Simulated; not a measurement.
# Ba6Al2Fe, r2SCAN: a self-consistent calculation at fixed positions

Program: an electronic-structure code (development build), plane waves with its own PAW datasets. The cell is a known structure type with other elements put in, then strained and with its atoms displaced. It was generated, and needn't be a real material.

## Input

Lengths are in Å, energies in eV and positions fractional. Keys for the starting density, mixing and convergence are left out.

```yaml
crystal:
  lattice:
    - [9.887947, -0.043104, -0.016144]
    - [-4.981302, 8.502011, -0.005391]
    - [-0.006849, -0.006595, 4.106006]
  atoms:
    - { symbol: Ba, position: [0.248501, 0.990178, 0.500076] }
    - { symbol: Ba, position: [0.77458, 0.765334, 0.542709] }
    - { symbol: Ba, position: [0.999703, 0.270457, 0.483235] }
    - { symbol: Al, position: [0.344827, 0.677297, 0.487117] }
    - { symbol: Al, position: [0.703738, 0.355382, 0.419289] }
    - { symbol: Fe, position: [0.959935, 0.948438, 0.064927] }
    - { symbol: Ba, position: [0.610225, 0.990905, 0.023278] }
    - { symbol: Ba, position: [0.388519, 0.365409, 0.958655] }
    - { symbol: Ba, position: [0.009591, 0.601373, 0.042966] }
kpoints:
  mp_grid: { grid: [2, 2, 5], shift: [0.5, 0.0, 0.0] }
magnetization:
  spin_polarized: false
scf:
  occupations: { method: fermi_dirac }
  lower_state_search: "off"
hamiltonian:
  pseudopotentials: { kind: paw }
  xc: r2scan
basis:
  ecutwfc: 500
```

## Result

- Free energy: -41349.8142 eV per cell, -4594.4238 eV per atom (its zero depends on the PAW datasets)
- Energy extrapolated to zero smearing: -41349.6323 eV per cell
- Valence electrons: 82
- k-points at the start of the run: 10
- Spin: not polarised

Electrons near each atom are the smooth valence density's integral over a sphere (radii in Å: Ba 1.40, Al 1.40, Fe 1.40). The spheres may overlap, only waves up to 11 Å⁻¹ are summed, and the values aren't ionic charges.

| Atom | Electrons |
|---|---|
| Ba 1 | 7.41 |
| Ba 2 | 7.51 |
| Ba 3 | 7.40 |
| Al 4 | 1.77 |
| Al 5 | 1.79 |
| Fe 6 | 15.44 |
| Ba 7 | 7.38 |
| Ba 8 | 7.36 |
| Ba 9 | 7.42 |

Long-wave Fourier components of the smooth valence density, as its integral over the cell times exp(-iG·r), in electrons:

| h k l | d, Å | Re | Im |
|---|---|---|---|
| 1 -1 0 | 8.575 | 14.6 | -1.61 |
| 1 0 0 | 8.510 | 18.1 | 3.58 |
| 0 1 0 | 8.480 | 16.1 | 4.99 |
| 2 -1 0 | 4.944 | 1.53 | 1.85 |
| 1 -2 0 | 4.926 | 4.44 | -3.80 |
| 1 1 0 | 4.889 | -0.93 | 9.93 |
| 2 -2 0 | 4.287 | 14.9 | -5.39 |
| 2 0 0 | 4.255 | 12.4 | 8.00 |
| 0 2 0 | 4.240 | 10.7 | 12.4 |
| 0 0 1 | 4.106 | 9.44 | -6.12 |
| 1 -1 -1 | 3.705 | 6.61 | 0.03 |
| 1 0 -1 | 3.704 | 2.80 | 9.60 |
| 1 -1 1 | 3.701 | 6.19 | -1.36 |
| 0 1 -1 | 3.700 | 4.50 | 7.70 |

This state isn't known to be the ground state.
